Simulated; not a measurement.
# Ni8Nd8, a composed functional: a self-consistent calculation at fixed positions

Program: an electronic-structure code (development build), plane waves with its own PAW datasets. The cell is a known structure type with other elements put in, at an estimated volume. It was generated, and needn't be a real material.

## Input

Lengths are in Å, energies in eV and positions fractional. Keys for the starting density, mixing and convergence are left out.

```yaml
crystal:
  lattice:
    - [13.919333, 0.0, 0.0]
    - [0.0, 4.23974, 0.0]
    - [0.0, 0.0, 5.636592]
  atoms:
    - { symbol: Ni, position: [0.268, 0.25, 0.63] }
    - { symbol: Ni, position: [0.232, 0.75, 0.13] }
    - { symbol: Ni, position: [0.768, 0.25, 0.87] }
    - { symbol: Ni, position: [0.732, 0.75, 0.37] }
    - { symbol: Nd, position: [0.344, 0.25, 0.14] }
    - { symbol: Nd, position: [0.156, 0.75, 0.64] }
    - { symbol: Nd, position: [0.844, 0.25, 0.36] }
    - { symbol: Nd, position: [0.656, 0.75, 0.86] }
    - { symbol: Ni, position: [0.518, 0.25, 0.87] }
    - { symbol: Ni, position: [0.982, 0.75, 0.37] }
    - { symbol: Ni, position: [0.018, 0.25, 0.63] }
    - { symbol: Ni, position: [0.482, 0.75, 0.13] }
    - { symbol: Nd, position: [0.094, 0.25, 0.14] }
    - { symbol: Nd, position: [0.406, 0.75, 0.64] }
    - { symbol: Nd, position: [0.594, 0.25, 0.36] }
    - { symbol: Nd, position: [0.906, 0.75, 0.86] }
kpoints:
  mp_grid: { grid: [2, 4, 3], shift: [0.5, 0.0, 0.0] }
magnetization:
  spin_polarized: false
scf:
  occupations: { method: fermi_dirac }
  lower_state_search: "off"
hamiltonian:
  pseudopotentials: { kind: paw }
  xc: { exchange: { rpw86: 0.28, rpbe: 0.72 }, correlation: lda }
basis:
  ecutwfc: 420
```

## Result

- Free energy: -106433.6584 eV per cell, -6652.1037 eV per atom (its zero depends on the PAW datasets)
- Energy extrapolated to zero smearing: -106431.7856 eV per cell
- Valence electrons: 256
- k-points at the start of the run: 6
- Spin: not polarised

Electrons near each atom are the smooth valence density's integral over a sphere (radii in Å: Ni 1.38, Nd 1.40). The spheres may overlap, only waves up to 11 Å⁻¹ are summed, and the values aren't ionic charges.

| Atom | Electrons |
|---|---|
| Ni 1 | 17.67 |
| Ni 2 | 17.67 |
| Ni 3 | 17.67 |
| Ni 4 | 17.67 |
| Nd 5 | 11.72 |
| Nd 6 | 11.72 |
| Nd 7 | 11.72 |
| Nd 8 | 11.72 |
| Ni 9 | 17.69 |
| Ni 10 | 17.69 |
| Ni 11 | 17.69 |
| Ni 12 | 17.69 |
| Nd 13 | 11.60 |
| Nd 14 | 11.60 |
| Nd 15 | 11.60 |
| Nd 16 | 11.60 |

Long-wave Fourier components of the smooth valence density, as the integral over the cell of the density times exp(-iG·r), in electrons:

| h k l | d, Å | Re | Im |
|---|---|---|---|
| 2 0 0 | 6.960 | -0.03 | 0.00 |
| 1 0 1 | 5.224 | -32.1 | 0.00 |
| 1 0 -1 | 5.224 | -32.1 | 0.00 |
| 2 0 1 | 4.380 | 0.02 | 0.00 |
| 2 0 -1 | 4.380 | -0.02 | 0.00 |
| 2 1 0 | 3.621 | 0.10 | 0.00 |
| 2 -1 0 | 3.621 | -0.10 | 0.00 |
| 3 0 1 | 3.582 | -35.6 | 0.00 |
| 3 0 -1 | 3.582 | -35.6 | 0.00 |
| 4 0 0 | 3.480 | 60.9 | 0.00 |
| 0 1 1 | 3.388 | 37.7 | 0.00 |
| 0 1 -1 | 3.388 | -37.7 | 0.00 |
| 1 1 1 | 3.292 | 17.3 | 0.00 |
| 1 1 -1 | 3.292 | 17.3 | 0.00 |

This state isn't known to be the ground state. Spin polarisation was switched off, and a magnetic state may lie much lower.
